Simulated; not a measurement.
# MnZn4Cl3, a composed functional: a self-consistent calculation at fixed positions

Program: an electronic-structure code (development build), plane waves with its own PAW datasets. The cell is a known structure type with other elements put in, then strained and with its atoms displaced. It was generated, and needn't be a real material.

## Input

Lengths are in Å, energies in eV and positions fractional. Keys for the starting density, mixing and convergence are left out.

```yaml
crystal:
  lattice:
    - [3.992891, -0.000411, 0.001233]
    - [-0.000411, 3.993456, -0.000291]
    - [0.003057, -0.000722, 9.902648]
  atoms:
    - { symbol: Mn, position: [0.059529, 0.026234, 0.521937] }
    - { symbol: Zn, position: [0.069484, 0.518273, 0.169844] }
    - { symbol: Zn, position: [0.503961, 0.048344, 0.176185] }
    - { symbol: Zn, position: [0.978781, 0.496188, 0.826317] }
    - { symbol: Zn, position: [0.466178, 0.011616, 0.823286] }
    - { symbol: Cl, position: [0.478453, 0.443353, 0.283613] }
    - { symbol: Cl, position: [0.495916, 0.461624, 0.716126] }
    - { symbol: Cl, position: [0.992438, 0.007829, 0.019789] }
kpoints:
  mp_grid: { grid: [5, 5, 2], shift: [0.0, 0.0, 0.5] }
magnetization:
  spin_polarized: false
scf:
  occupations: { method: fermi_dirac }
  lower_state_search: "off"
hamiltonian:
  pseudopotentials: { kind: paw }
  xc: { exchange: slater, correlation: lda }
total_charge: 2
basis:
  ecutwfc: 420
```

## Result

- Free energy: -19963.2444 eV per cell, -2495.4056 eV per atom (its zero depends on the PAW datasets)
- Energy extrapolated to zero smearing: -19962.9682 eV per cell
- Valence electrons: 82
- k-points at the start of the run: 25
- Spin: not polarised

Electrons near each atom are the smooth valence density's integral over a sphere (radii in Å: Mn 1.40, Zn 1.40, Cl 1.28). The spheres may overlap, only waves up to 11 Å⁻¹ are summed, and the values aren't ionic charges.

| Atom | Electrons |
|---|---|
| Mn 1 | 13.51 |
| Zn 2 | 11.50 |
| Zn 3 | 11.69 |
| Zn 4 | 11.18 |
| Zn 5 | 11.28 |
| Cl 6 | 6.54 |
| Cl 7 | 6.31 |
| Cl 8 | 6.12 |

Long-wave Fourier components of the smooth valence density, as its integral over the cell times exp(-iG·r), in electrons:

| h k l | d, Å | Re | Im |
|---|---|---|---|
| 0 0 1 | 9.903 | 10.5 | 1.35 |
| 0 0 2 | 4.951 | -15.9 | -5.07 |
| 0 1 0 | 3.994 | 7.12 | -7.54 |
| 1 0 0 | 3.993 | 5.73 | -9.42 |
| 1 0 1 | 3.704 | -6.78 | 4.31 |
| 0 1 -1 | 3.704 | -4.86 | -0.03 |
| 0 1 1 | 3.704 | -6.83 | 2.20 |
| 1 0 -1 | 3.702 | -1.91 | 0.52 |
| 0 0 3 | 3.301 | -36.7 | 2.30 |
| 1 0 2 | 3.109 | 17.3 | -3.69 |
| 0 1 -2 | 3.109 | 20.0 | 4.86 |
| 0 1 2 | 3.108 | 18.1 | -1.60 |
| 1 0 -2 | 3.107 | 23.8 | 2.24 |
| 1 -1 0 | 2.824 | -12.3 | -6.02 |

This state isn't known to be the ground state.
